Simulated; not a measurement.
# H7Ba4, a composed functional: a self-consistent calculation at fixed positions

Program: an electronic-structure code (development build), plane waves with its own PAW datasets. The cell is a crystal's, with a point defect. It was generated, and needn't be a real material.

## Input

Lengths are in Å, energies in eV and positions fractional. Keys for the starting density, mixing and convergence are left out.

```yaml
crystal:
  lattice:
    - [6.693566, 0.018736, 0.018212]
    - [0.011498, 4.148424, -0.012163]
    - [0.02107, -0.022931, 7.887205]
  atoms:
    - { symbol: H, position: [0.039912, 0.210591, 0.169334] }
    - { symbol: H, position: [0.448217, 0.764164, 0.682766] }
    - { symbol: H, position: [0.545553, 0.25259, 0.339912] }
    - { symbol: H, position: [0.946434, 0.76505, 0.819453] }
    - { symbol: Ba, position: [0.236563, 0.249979, 0.873048] }
    - { symbol: Ba, position: [0.226225, 0.747242, 0.393111] }
    - { symbol: Ba, position: [0.765442, 0.255467, 0.621153] }
    - { symbol: Ba, position: [0.736487, 0.755211, 0.118585] }
    - { symbol: H, position: [0.630395, 0.255786, 0.918971] }
    - { symbol: H, position: [0.8364, 0.782513, 0.417071] }
    - { symbol: H, position: [0.162488, 0.25045, 0.596659] }
kpoints:
  mp_grid: { grid: [3, 4, 3], shift: [0.5, 0.0, 0.0] }
magnetization:
  spin_polarized: false
scf:
  occupations: { method: fermi_dirac }
  lower_state_search: "off"
hamiltonian:
  pseudopotentials: { kind: paw }
  xc: { exchange: { rpbe: 0.66, b88: 0.34 }, correlation: pbe }
basis:
  ecutwfc: 420
```

## Result

- Free energy: -23972.1036 eV per cell, -2179.2821 eV per atom (its zero depends on the PAW datasets)
- Energy extrapolated to zero smearing: -23972.0503 eV per cell
- Valence electrons: 47
- k-points at the start of the run: 19
- Spin: not polarised

Electrons near each atom are the smooth valence density's integral over a sphere (radii in Å: H 0.66, Ba 1.40). The spheres may overlap, only waves up to 11 Å⁻¹ are summed, and the values aren't ionic charges.

| Atom | Electrons |
|---|---|
| H 1 | 0.61 |
| H 2 | 0.61 |
| H 3 | 0.61 |
| H 4 | 0.62 |
| Ba 5 | 7.40 |
| Ba 6 | 7.36 |
| Ba 7 | 7.37 |
| Ba 8 | 7.37 |
| H 9 | 0.65 |
| H 10 | 0.66 |
| H 11 | 0.68 |

Long-wave Fourier components of the smooth valence density, as its integral over the cell times exp(-iG·r), in electrons:

| h k l | d, Å | Re | Im |
|---|---|---|---|
| 0 0 1 | 7.887 | -1.45 | 1.55 |
| 1 0 0 | 6.693 | 2.25 | 0.82 |
| 1 0 1 | 5.117 | 0.16 | 1.39 |
| 1 0 -1 | 5.090 | -2.13 | 0.89 |
| 0 1 0 | 4.148 | 0.47 | -0.91 |
| 0 0 2 | 3.943 | 0.92 | 0.62 |
| 0 1 -1 | 3.680 | -10.7 | -0.53 |
| 0 1 1 | 3.663 | 11.1 | -1.15 |
| 1 1 0 | 3.535 | -0.54 | 0.28 |
| 1 -1 0 | 3.517 | 1.19 | 0.01 |
| 1 0 2 | 3.406 | 13.9 | 0.26 |
| 1 0 -2 | 3.390 | -13.6 | 0.08 |
| 2 0 0 | 3.347 | -14.2 | -2.54 |
| 1 1 -1 | 3.228 | -11.0 | -0.42 |

This state isn't known to be the ground state.
